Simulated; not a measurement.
# LuN, PBEsol: a self-consistent calculation at fixed positions

Program: an electronic-structure code (development build), plane waves with its own PAW datasets. The cell matches entry 9008670 of the Crystallography Open Database, at 1.016 times its volume per atom.

## Input

Lengths are in Å, energies in eV and positions fractional. Keys for the starting density, mixing and convergence are left out.

```yaml
crystal:
  lattice:
    - [0.0, 2.395494, 2.395494]
    - [2.395494, 0.0, 2.395494]
    - [2.395494, 2.395494, 0.0]
  atoms:
    - { symbol: Lu, position: [0.0, 0.0, 0.0] }
    - { symbol: "N", position: [0.5, 0.5, 0.5] }
kpoints:
  mp_grid: { grid: [6, 6, 6], shift: [0.0, 0.0, 0.0] }
magnetization:
  spin_polarized: false
scf:
  occupations: { method: fermi_dirac }
  lower_state_search: "off"
hamiltonian:
  pseudopotentials: { kind: paw }
  xc: pbesol
basis:
  ecutwfc: 420
```

## Result

- Free energy: -14993.7743 eV per cell, -7496.8871 eV per atom (its zero depends on the PAW datasets)
- Energy extrapolated to zero smearing: -14993.7720 eV per cell
- Valence electrons: 30
- k-points at the start of the run: 16
- Spin: not polarised

Electrons near each atom are the smooth valence density's integral over a sphere (radii in Å: Lu 1.40, N 1.02). The spheres may overlap, only waves up to 11 Å⁻¹ are summed, and the values aren't ionic charges.

| Atom | Electrons |
|---|---|
| Lu 1 | 23.09 |
| N 2 | 4.83 |

Long-wave Fourier components of the smooth valence density, as its integral over the cell times exp(-iG·r), in electrons:

| h k l | d, Å | Re | Im |
|---|---|---|---|
| 0 0 1 | 2.766 | 13.1 | 0.00 |
| 0 1 0 | 2.766 | 13.1 | 0.00 |
| 1 0 0 | 2.766 | 13.1 | 0.00 |
| 1 1 1 | 2.766 | 13.1 | 0.00 |
| 0 1 1 | 2.396 | 17.5 | 0.00 |
| 1 0 1 | 2.396 | 17.5 | 0.00 |
| 1 1 0 | 2.396 | 17.5 | 0.00 |
| 0 1 -1 | 1.694 | 11.7 | 0.00 |
| 1 0 -1 | 1.694 | 11.7 | 0.00 |
| 1 1 2 | 1.694 | 11.7 | 0.00 |
| 1 2 1 | 1.694 | 11.7 | 0.00 |
| 1 -1 0 | 1.694 | 11.7 | 0.00 |
| 2 1 1 | 1.694 | 11.7 | 0.00 |
| 1 2 2 | 1.444 | 7.17 | 0.00 |

This state isn't known to be the ground state.
